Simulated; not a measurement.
# P2Co2AlC, BLYP: a self-consistent calculation at fixed positions

Program: an electronic-structure code (development build), plane waves with its own PAW datasets. The cell is a known structure type with other elements put in, at an estimated volume. It was generated, and needn't be a real material.

## Input

Lengths are in Å, energies in eV and positions fractional. Keys for the starting density, mixing and convergence are left out.

```yaml
crystal:
  lattice:
    - [-1.874489, 2.776187, 4.015012]
    - [3.748979, 0.0, 0.0]
    - [1.874489, 2.776187, -4.015012]
  atoms:
    - { symbol: P, position: [0.19019, 0.69019, 0.80981] }
    - { symbol: P, position: [0.80981, 0.30981, 0.19019] }
    - { symbol: Co, position: [0.29263, 0.0, 0.29263] }
    - { symbol: Co, position: [0.70737, 0.0, 0.70737] }
    - { symbol: Al, position: [0.5, 0.5, 0.5] }
    - { symbol: C, position: [0.0, 0.0, 0.0] }
kpoints:
  mp_grid: { grid: [4, 5, 4], shift: [0.0, 0.0, 0.0] }
magnetization:
  spin_polarized: false
scf:
  occupations: { method: fermi_dirac }
  lower_state_search: "off"
hamiltonian:
  pseudopotentials: { kind: paw }
  xc: blyp
basis:
  ecutwfc: 420
```

## Result

- Free energy: -12574.7050 eV per cell, -2095.7842 eV per atom (its zero depends on the PAW datasets)
- Energy extrapolated to zero smearing: -12574.6641 eV per cell
- Valence electrons: 51
- k-points at the start of the run: 27
- Spin: not polarised

Electrons near each atom are the smooth valence density's integral over a sphere (radii in Å: P 1.39, Co 1.39, Al 1.40, C 1.06). The spheres may overlap, only waves up to 11 Å⁻¹ are summed, and the values aren't ionic charges.

| Atom | Electrons |
|---|---|
| P 1 | 4.07 |
| P 2 | 4.07 |
| Co 3 | 17.72 |
| Co 4 | 17.72 |
| Al 5 | 2.77 |
| C 6 | 4.35 |

Long-wave Fourier components of the smooth valence density, as its integral over the cell times exp(-iG·r), in electrons:

| h k l | d, Å | Re | Im |
|---|---|---|---|
| 0 0 1 | 4.567 | -3.89 | 0.00 |
| 1 0 0 | 4.567 | -3.89 | 0.00 |
| 1 0 -1 | 4.015 | 28.7 | 0.00 |
| 1 -1 -1 | 3.397 | 27.1 | 0.00 |
| 0 1 0 | 3.397 | 27.1 | 0.00 |
| 0 1 1 | 3.107 | -7.55 | 0.00 |
| 1 -1 0 | 3.107 | -7.55 | 0.00 |
| 1 0 1 | 2.776 | -15.7 | 0.00 |
| 0 1 -1 | 2.457 | -2.54 | 0.00 |
| 1 1 0 | 2.457 | -2.54 | 0.00 |
| 1 -1 -2 | 2.457 | -2.54 | 0.00 |
| 2 -1 -1 | 2.457 | -2.54 | 0.00 |
| 1 0 -2 | 2.411 | -5.99 | 0.00 |
| 2 0 -1 | 2.411 | -5.99 | 0.00 |

This state isn't known to be the ground state.
